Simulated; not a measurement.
# Ca3Cd2Sb4, a composed functional: a self-consistent calculation at fixed positions

Program: an electronic-structure code (development build), plane waves with its own PAW datasets. The cell is a known structure type with other elements put in, then strained and with its atoms displaced. It was generated, and needn't be a real material.

## Input

Lengths are in Å, energies in eV and positions fractional. Keys for the starting density, mixing and convergence are left out.

```yaml
crystal:
  lattice:
    - [-0.0002, 4.577727, 0.000197]
    - [8.489354, -2.289234, 0.00043]
    - [2.754583, -0.000408, -6.712549]
  atoms:
    - { symbol: Ca, position: [0.146673, 0.27407, 0.444313] }
    - { symbol: Ca, position: [0.831449, 0.712844, 0.591994] }
    - { symbol: Ca, position: [0.00817, 0.002803, 0.004044] }
    - { symbol: Cd, position: [0.319916, 0.656512, 0.981486] }
    - { symbol: Cd, position: [0.667077, 0.343233, 0.029066] }
    - { symbol: Sb, position: [0.193756, 0.405535, 0.802236] }
    - { symbol: Sb, position: [0.802757, 0.57853, 0.190077] }
    - { symbol: Sb, position: [0.498376, 0.970151, 0.691589] }
    - { symbol: Sb, position: [0.506036, 0.020688, 0.321214] }
kpoints:
  mp_grid: { grid: [4, 3, 3], shift: [0.5, 0.0, 0.5] }
magnetization:
  spin_polarized: false
scf:
  occupations: { method: gaussian, width: 0.1307 }
  lower_state_search: "off"
hamiltonian:
  pseudopotentials: { kind: paw }
  xc: { exchange: r2scan, correlation: pbe }
basis:
  ecutwfc: 500
```

## Result

- Free energy: -48001.9175 eV per cell, -5333.5464 eV per atom (its zero depends on the PAW datasets)
- Energy extrapolated to zero smearing: -48001.9175 eV per cell
- Valence electrons: 130
- k-points at the start of the run: 18
- Spin: not polarised

Electrons near each atom are the smooth valence density's integral over a sphere (radii in Å: Ca 1.40, Cd 1.40, Sb 1.40). The spheres may overlap, only waves up to 11 Å⁻¹ are summed, and the values aren't ionic charges.

| Atom | Electrons |
|---|---|
| Ca 1 | 8.31 |
| Ca 2 | 8.29 |
| Ca 3 | 8.35 |
| Cd 4 | 18.91 |
| Cd 5 | 18.91 |
| Sb 6 | 13.30 |
| Sb 7 | 13.33 |
| Sb 8 | 13.34 |
| Sb 9 | 13.32 |

Long-wave Fourier components of the smooth valence density, as its integral over the cell times exp(-iG·r), in electrons:

| h k l | d, Å | Re | Im |
|---|---|---|---|
| 0 1 0 | 7.854 | -11.6 | -0.72 |
| 0 0 1 | 6.713 | 28.1 | 0.97 |
| 0 1 1 | 6.454 | -29.4 | 1.26 |
| 1 -1 0 | 4.395 | -16.4 | 0.22 |
| 1 0 0 | 4.395 | -15.2 | -0.05 |
| 0 1 -1 | 4.352 | -21.6 | 0.08 |
| 0 2 1 | 4.144 | -16.9 | -2.74 |
| 0 2 0 | 3.927 | 12.7 | 0.90 |
| 1 -1 -1 | 3.870 | 15.7 | -4.05 |
| 1 0 1 | 3.870 | 15.6 | 0.21 |
| 0 1 2 | 3.623 | -0.11 | 2.10 |
| 1 0 -1 | 3.510 | -20.5 | -1.30 |
| 1 -1 1 | 3.510 | -27.6 | -0.34 |
| 1 -2 0 | 3.446 | -7.00 | 3.75 |

This state isn't known to be the ground state.
